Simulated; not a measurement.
# ErO4Bi2Sb, r2SCAN +U: a self-consistent calculation at fixed positions

Program: an electronic-structure code (development build), plane waves with its own PAW datasets. The cell is a known structure type with other elements put in, at an estimated volume. It was generated, and needn't be a real material.

## Input

Lengths are in Å, energies in eV and positions fractional. Keys for the starting density, mixing and convergence are left out.

```yaml
crystal:
  lattice:
    - [3.87296824, 0.0, 0.0]
    - [0.0, 3.87296824, 0.0]
    - [0.0, 0.0, 8.95018274]
  atoms:
    - { symbol: Er, position: [0.0, 0.0, 0.0] }
    - { symbol: O, position: [0.5, 0.0, 0.848] }
    - { symbol: O, position: [0.0, 0.5, 0.848] }
    - { symbol: O, position: [0.5, 0.0, 0.152] }
    - { symbol: O, position: [0.0, 0.5, 0.152] }
    - { symbol: Bi, position: [0.5, 0.5, 0.7196] }
    - { symbol: Bi, position: [0.5, 0.5, 0.2804] }
    - { symbol: Sb, position: [0.0, 0.0, 0.5] }
kpoints:
  mp_grid: { grid: [5, 5, 2], shift: [0.5, 0.5, 0.5] }
magnetization:
  spin_polarized: true
scf:
  occupations: { method: fermi_dirac }
hamiltonian:
  pseudopotentials: { kind: paw }
  xc: r2scan
  hubbard:
    projectors: all-electron-ortho-atomic
    sites: [{ species: Er, l: f, u_eff: 3.4 }]
basis:
  ecutwfc: 500
```

## Result

- Free energy: -45698.1588 eV per cell, -5712.2699 eV per atom (its zero depends on the PAW datasets)
- Energy extrapolated to zero smearing: -45698.0941 eV per cell
- Valence electrons: 91
- k-points at the start of the run: 25 (the crystal's symmetry wasn't imposed)
- Spin: collinear
- Total spin moment of the cell: about 2.3 μB

Electrons near each atom are the smooth valence density's integral over a sphere (radii in Å: Er 1.40, O 0.95, Bi 1.40, Sb 1.40). The spheres may overlap, only waves up to 11 Å⁻¹ are summed, and the values aren't ionic charges. The spin moments are the program's own, from other spheres that don't overlap.

| Atom | Electrons | Spin moment, μB |
|---|---|---|
| Er 1 | 19.85 | 2.98 |
| O 2 | 5.72 | -0.03 |
| O 3 | 5.72 | -0.04 |
| O 4 | 5.72 | -0.03 |
| O 5 | 5.72 | -0.04 |
| Bi 6 | 12.74 | -0.02 |
| Bi 7 | 12.74 | -0.02 |
| Sb 8 | 13.03 | -0.34 |

Eigenvalues of the Hubbard occupation matrices (spin up; spin down):

- Er 1 4f: 1.00 1.00 1.00 1.00 1.00 1.00 1.00; 0.01 0.01 0.02 1.00 1.00 1.00 1.00

Long-wave Fourier components of the smooth valence density, as its integral over the cell times exp(-iG·r), in electrons:

| h k l | d, Å | Re | Im |
|---|---|---|---|
| 0 0 1 | 8.950 | 15.0 | 0.00 |
| 0 0 2 | 4.475 | 1.97 | 0.00 |
| 0 1 0 | 3.873 | 7.73 | 0.00 |
| 1 0 0 | 3.873 | 7.72 | 0.00 |
| 0 1 1 | 3.554 | 9.44 | 0.00 |
| 0 1 -1 | 3.554 | 9.44 | 0.00 |
| 1 0 1 | 3.554 | 9.43 | 0.00 |
| 1 0 -1 | 3.554 | 9.43 | 0.00 |
| 0 0 3 | 2.983 | -3.27 | 0.00 |
| 0 1 2 | 2.929 | 37.0 | 0.00 |
| 0 1 -2 | 2.929 | 37.0 | 0.00 |
| 1 0 2 | 2.929 | 37.0 | 0.00 |
| 1 0 -2 | 2.929 | 37.0 | 0.00 |
| 1 1 0 | 2.739 | 18.8 | 0.00 |

This state isn't known to be the ground state. An open f shell has many self-consistent states, and a run often ends in a higher one.
